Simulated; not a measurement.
# N2Ba4H2, PBE: a self-consistent calculation at fixed positions

Program: an electronic-structure code (development build), plane waves with its own PAW datasets. The cell is strained, with displaced atoms. It was generated, and needn't be a real material.

## Input

Lengths are in Å, energies in eV and positions fractional. Keys for the starting density, mixing and convergence are left out.

```yaml
crystal:
  lattice:
    - [5.943471, 3.413855, -0.024818]
    - [-1.977869, 3.408161, 0.025714]
    - [-0.044513, -2.247424, 6.766179]
  atoms:
    - { symbol: "N", position: [0.263948, 0.721084, 0.504345] }
    - { symbol: "N", position: [0.744359, 0.201348, 0.507818] }
    - { symbol: Ba, position: [0.138968, 0.364916, 0.743522] }
    - { symbol: Ba, position: [0.604755, 0.845284, 0.702068] }
    - { symbol: Ba, position: [0.39834, 0.136661, 0.299085] }
    - { symbol: Ba, position: [0.85416, 0.619776, 0.244507] }
    - { symbol: H, position: [0.008826, 0.003125, 0.995883] }
    - { symbol: H, position: [0.499651, 0.526882, 0.996405] }
kpoints:
  mp_grid: { grid: [3, 5, 3], shift: [0.0, 0.5, 0.5] }
magnetization:
  spin_polarized: false
scf:
  occupations: { method: fermi_dirac }
  lower_state_search: "off"
hamiltonian:
  pseudopotentials: { kind: paw }
  xc: pbe
basis:
  ecutwfc: 420
```

## Result

- Free energy: -24601.2842 eV per cell, -3075.1605 eV per atom (its zero depends on the PAW datasets)
- Energy extrapolated to zero smearing: -24601.2825 eV per cell
- Valence electrons: 52
- k-points at the start of the run: 23
- Spin: not polarised

Electrons near each atom are the smooth valence density's integral over a sphere (radii in Å: N 1.02, Ba 1.40, H 0.66). The spheres may overlap, only waves up to 11 Å⁻¹ are summed, and the values aren't ionic charges.

| Atom | Electrons |
|---|---|
| N 1 | 4.68 |
| N 2 | 4.68 |
| Ba 3 | 7.41 |
| Ba 4 | 7.54 |
| Ba 5 | 7.50 |
| Ba 6 | 7.39 |
| H 7 | 0.62 |
| H 8 | 0.63 |

Long-wave Fourier components of the smooth valence density, as its integral over the cell times exp(-iG·r), in electrons:

| h k l | d, Å | Re | Im |
|---|---|---|---|
| 0 0 1 | 6.774 | -12.6 | 0.47 |
| 1 0 0 | 6.751 | -3.32 | 0.28 |
| 1 0 -1 | 5.259 | 1.22 | 0.04 |
| 1 0 1 | 4.415 | 5.46 | 0.50 |
| 0 1 0 | 3.797 | -0.28 | 0.29 |
| 0 1 -1 | 3.770 | -1.92 | 0.23 |
| 0 0 2 | 3.387 | -5.75 | -1.08 |
| 1 -1 0 | 3.383 | -4.82 | 2.27 |
| 2 0 0 | 3.375 | -5.56 | 0.18 |
| 1 1 -1 | 3.358 | -4.65 | -2.21 |
| 1 0 -2 | 3.262 | -3.02 | 0.17 |
| 2 0 -1 | 3.254 | -6.41 | -0.16 |
| 1 1 0 | 3.240 | -6.36 | 0.51 |
| 1 -1 1 | 3.229 | -6.32 | -1.69 |

This state isn't known to be the ground state.
